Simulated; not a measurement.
# FeO2H2, PBE +U with spin-orbit coupling: a self-consistent calculation at fixed positions

Program: an electronic-structure code (development build), plane waves with its own PAW datasets. The cell is a known structure type with other elements put in, at an estimated volume. It was generated, and needn't be a real material.

## Input

Lengths are in Å, energies in eV and positions fractional. Keys for the starting density, mixing and convergence are left out.

```yaml
crystal:
  lattice:
    - [3.127593, 0.0, 0.0]
    - [-1.563797, 2.708577, 0.0]
    - [0.0, 0.0, 4.607168]
  atoms:
    - { symbol: Fe, position: [0.0, 0.0, 0.0], spin: 4, spin_axis: [1.0, 0.0, 0.0] }
    - { symbol: O, position: [0.3333, 0.6667, 0.2153] }
    - { symbol: O, position: [0.6667, 0.3333, 0.7847] }
    - { symbol: H, position: [0.3333, 0.6667, 0.4537] }
    - { symbol: H, position: [0.6667, 0.3333, 0.5463] }
kpoints:
  mp_grid: { grid: [7, 7, 4], shift: [0.0, 0.0, 0.0] }
magnetization:
  noncollinear: true
  spin_orbit: true
scf:
  occupations: { method: cold, width: 0.0532 }
hamiltonian:
  pseudopotentials: { kind: paw_fr }
  xc: pbe
  hubbard:
    projectors: all-electron-ortho-atomic
    sites: [{ species: Fe, l: d, u_eff: 1.57 }]
basis:
  ecutwfc: 420
```

## Result

- Free energy: -5645.6746 eV per cell, -1129.1349 eV per atom (its zero depends on the PAW datasets)
- Energy extrapolated to zero smearing: -5645.6746 eV per cell
- Valence electrons: 30
- k-points at the start of the run: 99
- Spin: spinor wavefunctions
- Total spin moment of the cell: about (4.0, 0.0, 0.0) μB

Electrons near each atom are the smooth valence density's integral over a sphere (radii in Å: Fe 1.40, O 0.95, H 0.66). The spheres may overlap, only waves up to 11 Å⁻¹ are summed, and the values aren't ionic charges. The spin moments are the program's own, under a smooth weight round each atom that overlaps its neighbours', so an atom can show some of a neighbour's spin and they needn't add up to the total.

| Atom | Electrons | Spin moment (x, y, z), μB |
|---|---|---|
| Fe 1 | 15.81 | 3.44, 0.00, 0.00 |
| O 2 | 5.80 | 0.45, 0.00, 0.00 |
| O 3 | 5.80 | 0.45, 0.00, 0.00 |
| H 4 | 0.78 | 0.10, 0.00, 0.00 |
| H 5 | 0.78 | 0.10, 0.00, 0.00 |

Eigenvalues of the Hubbard occupation matrices (spin and orbital together):

- Fe 1 3d: 0.05 0.05 0.14 0.14 0.95 0.99 0.99 0.99 1.00 1.00

Long-wave Fourier components of the smooth valence density, as its integral over the cell times exp(-iG·r), in electrons:

| h k l | d, Å | Re | Im |
|---|---|---|---|
| 0 0 1 | 4.607 | 14.4 | 0.00 |
| 0 1 0 | 2.709 | 6.16 | 0.00 |
| 1 -1 0 | 2.709 | 6.16 | 0.00 |
| 1 0 0 | 2.709 | 6.16 | 0.00 |
| 0 1 1 | 2.335 | 15.6 | 0.00 |
| 0 1 -1 | 2.335 | 2.87 | 0.00 |
| 1 -1 1 | 2.335 | 15.6 | 0.00 |
| 1 -1 -1 | 2.335 | 2.88 | 0.00 |
| 1 0 1 | 2.335 | 2.87 | 0.00 |
| 1 0 -1 | 2.335 | 15.7 | 0.00 |
| 0 0 2 | 2.304 | 3.41 | 0.00 |
| 0 1 2 | 1.755 | 10.9 | 0.00 |
| 0 1 -2 | 1.755 | 7.80 | 0.00 |
| 1 -1 2 | 1.755 | 10.9 | 0.00 |

This state isn't known to be the ground state.
